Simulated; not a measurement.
# Se4Na4Cu4, a composed functional +U: a self-consistent calculation at fixed positions

Program: an electronic-structure code (development build), plane waves with its own PAW datasets. The cell is strained, with displaced atoms. It was generated, and needn't be a real material.

## Input

Lengths are in Å, energies in eV and positions fractional. Keys for the starting density, mixing and convergence are left out.

```yaml
crystal:
  lattice:
    - [3.980598, 0.026504, -6.665927]
    - [0.028067, 4.095848, 0.00094]
    - [4.266426, 0.029631, 6.837759]
  atoms:
    - { symbol: Se, position: [0.247986, 0.220176, 0.011705] }
    - { symbol: Se, position: [0.749458, 0.223203, 0.467415] }
    - { symbol: Se, position: [0.245132, 0.803415, 0.524413] }
    - { symbol: Se, position: [0.734723, 0.774513, 0.991643] }
    - { symbol: Na, position: [0.060352, 0.285765, 0.203712] }
    - { symbol: Na, position: [0.546221, 0.256545, 0.715961] }
    - { symbol: Na, position: [0.448188, 0.744551, 0.283855] }
    - { symbol: Na, position: [0.936967, 0.739728, 0.782131] }
    - { symbol: Cu, position: [0.125982, 0.319737, 0.63021] }
    - { symbol: Cu, position: [0.606255, 0.260246, 0.099978] }
    - { symbol: Cu, position: [0.336003, 0.756451, 0.851567] }
    - { symbol: Cu, position: [0.889751, 0.765252, 0.38637] }
kpoints:
  mp_grid: { grid: [3, 5, 3], shift: [0.5, 0.0, 0.0] }
magnetization:
  spin_polarized: false
scf:
  occupations: { method: fermi_dirac }
  lower_state_search: "off"
hamiltonian:
  pseudopotentials: { kind: paw }
  xc: { exchange: rpw86, correlation: lyp }
  hubbard:
    projectors: all-electron-ortho-atomic
    sites: [{ species: Cu, l: d, u_eff: 4.95 }]
basis:
  ecutwfc: 420
```

## Result

- Free energy: -54616.7829 eV per cell, -4551.3986 eV per atom (its zero depends on the PAW datasets)
- Energy extrapolated to zero smearing: -54616.7825 eV per cell
- Valence electrons: 176
- k-points at the start of the run: 23
- Spin: not polarised

Electrons near each atom are the smooth valence density's integral over a sphere (radii in Å: Se 1.40, Na 1.40, Cu 1.40). The spheres may overlap, only waves up to 11 Å⁻¹ are summed, and the values aren't ionic charges.

| Atom | Electrons |
|---|---|
| Se 1 | 15.15 |
| Se 2 | 15.14 |
| Se 3 | 15.19 |
| Se 4 | 15.09 |
| Na 5 | 8.38 |
| Na 6 | 8.35 |
| Na 7 | 8.34 |
| Na 8 | 8.33 |
| Cu 9 | 18.51 |
| Cu 10 | 18.46 |
| Cu 11 | 18.50 |
| Cu 12 | 18.54 |

Eigenvalues of the Hubbard occupation matrices (for one spin):

- Cu 9 3d: 0.99 0.99 0.99 0.99 0.99
- Cu 10 3d: 0.99 0.99 0.99 0.99 0.99
- Cu 11 3d: 0.98 0.99 0.99 0.99 0.99
- Cu 12 3d: 0.99 0.99 0.99 0.99 1.00

Long-wave Fourier components of the smooth valence density, as the integral over the cell of the density times exp(-iG·r), in electrons:

| h k l | d, Å | Re | Im |
|---|---|---|---|
| 0 0 1 | 7.168 | 0.39 | 4.35 |
| 1 0 0 | 6.905 | 1.82 | -5.72 |
| 1 0 -1 | 6.747 | -58.5 | -1.27 |
| 1 0 1 | 4.120 | -2.13 | 0.75 |
| 0 1 0 | 4.096 | 2.35 | 1.19 |
| 1 0 -2 | 4.020 | 11.5 | 5.07 |
| 2 0 -1 | 3.881 | -3.79 | 1.69 |
| 0 0 2 | 3.584 | 22.9 | -0.51 |
| 0 1 1 | 3.574 | -5.87 | -9.08 |
| 1 1 0 | 3.540 | -2.88 | 8.12 |
| 0 1 -1 | 3.538 | 7.28 | -1.89 |
| 1 -1 0 | 3.505 | -6.01 | -2.96 |
| 1 -1 -1 | 3.501 | 24.5 | 3.42 |
| 1 1 -1 | 3.501 | -18.5 | -1.96 |

This state isn't known to be the ground state.
